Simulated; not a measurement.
# Pb4S2, a composed functional: a self-consistent calculation at fixed positions

Program: an electronic-structure code (development build), plane waves with its own PAW datasets. The cell is a known structure type with other elements put in, then strained and with its atoms displaced. It was generated, and needn't be a real material.

## Input

Lengths are in Å, energies in eV and positions fractional. Keys for the starting density, mixing and convergence are left out.

```yaml
crystal:
  lattice:
    - [4.369215, -0.068843, 0.000513]
    - [-0.068843, 4.433718, 0.033074]
    - [0.001029, 0.066282, 8.5423]
  atoms:
    - { symbol: Pb, position: [0.948825, 0.993486, 0.025574] }
    - { symbol: Pb, position: [0.473119, 0.532042, 0.989809] }
    - { symbol: Pb, position: [0.485666, 0.986184, 0.615286] }
    - { symbol: Pb, position: [0.046668, 0.498457, 0.314281] }
    - { symbol: S, position: [0.482245, 0.957007, 0.271374] }
    - { symbol: S, position: [0.927251, 0.550037, 0.691778] }
kpoints:
  mp_grid: { grid: [4, 4, 2], shift: [0.5, 0.5, 0.5] }
magnetization:
  spin_polarized: false
scf:
  occupations: { method: fermi_dirac }
  lower_state_search: "off"
hamiltonian:
  pseudopotentials: { kind: paw }
  xc:
    exchange: { pbe: { weight: 1.0, kappa: 1.031, mu: 0.1286 } }
    correlation: { pbe: { weight: 1.0, beta: 0.0864 } }
basis:
  ecutwfc: 420
```

## Result

- Free energy: -48716.8223 eV per cell, -8119.4704 eV per atom (its zero depends on the PAW datasets)
- Energy extrapolated to zero smearing: -48716.7832 eV per cell
- Valence electrons: 68
- k-points at the start of the run: 16
- Spin: not polarised

Electrons near each atom are the smooth valence density's integral over a sphere (radii in Å: Pb 1.40, S 1.32). The spheres may overlap, only waves up to 11 Å⁻¹ are summed, and the values aren't ionic charges.

| Atom | Electrons |
|---|---|
| Pb 1 | 12.02 |
| Pb 2 | 11.99 |
| Pb 3 | 11.81 |
| Pb 4 | 11.89 |
| S 5 | 5.18 |
| S 6 | 5.08 |

Long-wave Fourier components of the smooth valence density, as its integral over the cell times exp(-iG·r), in electrons:

| h k l | d, Å | Re | Im |
|---|---|---|---|
| 0 0 1 | 8.542 | 8.12 | -4.78 |
| 0 1 0 | 4.432 | 0.14 | 5.60 |
| 1 0 0 | 4.368 | -1.07 | -0.93 |
| 0 0 2 | 4.271 | 6.77 | -6.16 |
| 0 1 1 | 3.958 | -3.20 | 6.97 |
| 0 1 -1 | 3.909 | -1.62 | -4.67 |
| 1 0 1 | 3.890 | -1.00 | -7.09 |
| 1 0 -1 | 3.888 | 5.56 | 12.1 |
| 1 -1 0 | 3.161 | -5.34 | 5.72 |
| 0 1 2 | 3.099 | 6.40 | -13.4 |
| 1 1 0 | 3.063 | -5.35 | 1.80 |
| 1 0 2 | 3.054 | -3.07 | 8.98 |
| 1 0 -2 | 3.053 | -8.39 | -5.26 |
| 0 1 -2 | 3.052 | 4.40 | 14.4 |

This state isn't known to be the ground state.
